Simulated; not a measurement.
# Ca2C2O6, a composed functional: a self-consistent calculation at fixed positions

Program: an electronic-structure code (development build), plane waves with its own PAW datasets. The cell is a slab in vacuum. It was generated, and needn't be a real material.

## Input

Lengths are in Å, energies in eV and positions fractional. Keys for the starting density, mixing and convergence are left out.

```yaml
crystal:
  lattice:
    - [6.683822, 0.0, 0.0]
    - [1.929561, -4.606127, 0.0]
    - [0.0, 0.0, 20.20568533]
  atoms:
    - { symbol: Ca, position: [0.986332, 0.956463, 0.42655118] }
    - { symbol: Ca, position: [0.407373, 0.25079, 0.53057204] }
    - { symbol: C, position: [0.678959, 0.589143, 0.47859823] }
    - { symbol: C, position: [0.133323, 0.860083, 0.57473061] }
    - { symbol: O, position: [0.662779, 0.474248, 0.52847072] }
    - { symbol: O, position: [0.689685, 0.836998, 0.47506457] }
    - { symbol: O, position: [0.729547, 0.468174, 0.42067368] }
    - { symbol: O, position: [0.174145, 0.978782, 0.53066481] }
    - { symbol: O, position: [0.124664, 0.60298, 0.57932632] }
    - { symbol: O, position: [0.230837, 0.427012, 0.42142566] }
kpoints:
  mp_grid: { grid: [3, 4, 1], shift: [0.5, 0.0, 0.0] }
magnetization:
  spin_polarized: false
scf:
  occupations: { method: fermi_dirac }
  lower_state_search: "off"
hamiltonian:
  pseudopotentials: { kind: paw }
  xc:
    exchange: { pbe: { weight: 1.0, kappa: 0.946, mu: 0.1381 } }
    correlation: lda
efield:
  axis: 3
  dipole_correction: true
  amplitude: -0.166
basis:
  ecutwfc: 420
```

## Result

- Free energy: -7550.5616 eV per cell, -755.0562 eV per atom (its zero depends on the PAW datasets)
- Energy extrapolated to zero smearing: -7550.4316 eV per cell
- Valence electrons: 64
- k-points at the start of the run: 7
- Spin: not polarised

Electrons near each atom are the smooth valence density's integral over a sphere (radii in Å: Ca 1.40, C 1.06, O 0.95). The spheres may overlap, only waves up to 11 Å⁻¹ are summed, and the values aren't ionic charges.

| Atom | Electrons |
|---|---|
| Ca 1 | 8.28 |
| Ca 2 | 8.45 |
| C 3 | 6.45 |
| C 4 | 5.48 |
| O 5 | 6.11 |
| O 6 | 5.99 |
| O 7 | 5.89 |
| O 8 | 6.10 |
| O 9 | 5.83 |
| O 10 | 5.38 |

Long-wave Fourier components of the smooth valence density, as its integral over the cell times exp(-iG·r), in electrons:

| h k l | d, Å | Re | Im |
|---|---|---|---|
| 0 0 1 | 20.206 | -59.2 | -2.82 |
| 0 0 2 | 10.103 | 46.1 | 4.46 |
| 0 0 3 | 6.735 | -28.5 | -4.16 |
| 1 0 0 | 6.165 | 3.52 | -2.18 |
| 1 0 1 | 5.896 | 3.30 | 0.24 |
| 1 0 -1 | 5.896 | -7.51 | 2.66 |
| 1 0 2 | 5.262 | -11.3 | 2.82 |
| 1 0 -2 | 5.262 | 8.04 | -1.87 |
| 0 0 4 | 5.051 | 10.8 | 1.81 |
| 1 1 0 | 4.651 | 4.51 | 3.24 |
| 0 1 0 | 4.606 | -5.69 | 2.53 |
| 1 0 3 | 4.548 | 18.5 | -6.22 |
| 1 0 -3 | 4.548 | -5.59 | 0.38 |
| 1 1 1 | 4.532 | -5.24 | -2.45 |

This state isn't known to be the ground state.
